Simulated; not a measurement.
# PrAu, PBE: a self-consistent calculation at fixed positions

Program: an electronic-structure code (development build), plane waves with its own PAW datasets. The cell is a known structure type with other elements put in, then strained and with its atoms displaced. It was generated, and needn't be a real material.

## Input

Lengths are in Å, energies in eV and positions fractional. Keys for the starting density, mixing and convergence are left out.

```yaml
crystal:
  lattice:
    - [3.687708, 0.000749, -0.042807]
    - [0.000749, 3.713357, 0.014452]
    - [-0.042807, 0.014452, 3.716487]
  atoms:
    - { symbol: Pr, position: [0.544907, 0.555438, 0.501414] }
    - { symbol: Au, position: [0.972538, 0.023366, 0.000737] }
kpoints:
  mp_grid: { grid: [5, 5, 5], shift: [0.5, 0.5, 0.0] }
magnetization:
  spin_polarized: false
scf:
  occupations: { method: fermi_dirac }
  lower_state_search: "off"
hamiltonian:
  pseudopotentials: { kind: paw }
  xc: pbe
basis:
  ecutwfc: 420
```

## Result

- Free energy: -20084.7034 eV per cell, -10042.3517 eV per atom (its zero depends on the PAW datasets)
- Energy extrapolated to zero smearing: -20084.4712 eV per cell
- Valence electrons: 32
- k-points at the start of the run: 63
- Spin: not polarised

Electrons near each atom are the smooth valence density's integral over a sphere (radii in Å: Pr 1.40, Au 1.40). The spheres may overlap, only waves up to 11 Å⁻¹ are summed, and the values aren't ionic charges.

| Atom | Electrons |
|---|---|
| Pr 1 | 10.42 |
| Au 2 | 17.88 |

Long-wave Fourier components of the smooth valence density, as its integral over the cell times exp(-iG·r), in electrons:

| h k l | d, Å | Re | Im |
|---|---|---|---|
| 0 0 1 | 3.716 | 6.54 | 0.00 |
| 0 1 0 | 3.713 | 6.84 | 0.47 |
| 1 0 0 | 3.687 | 6.62 | 4.39 |
| 1 0 -1 | 2.648 | 14.6 | 0.58 |
| 0 1 1 | 2.637 | 14.4 | -3.14 |
| 1 1 0 | 2.617 | 13.8 | -2.38 |
| 0 1 -1 | 2.616 | 14.3 | -2.94 |
| 1 -1 0 | 2.616 | 14.2 | 3.50 |
| 1 0 1 | 2.587 | 14.1 | 0.42 |
| 1 -1 -1 | 2.161 | 4.36 | 2.28 |
| 1 1 -1 | 2.151 | 5.31 | 2.04 |
| 1 1 1 | 2.129 | 5.28 | 1.96 |
| 1 -1 1 | 2.117 | 4.30 | 2.20 |
| 0 0 2 | 1.858 | 8.01 | -0.09 |

This state isn't known to be the ground state.
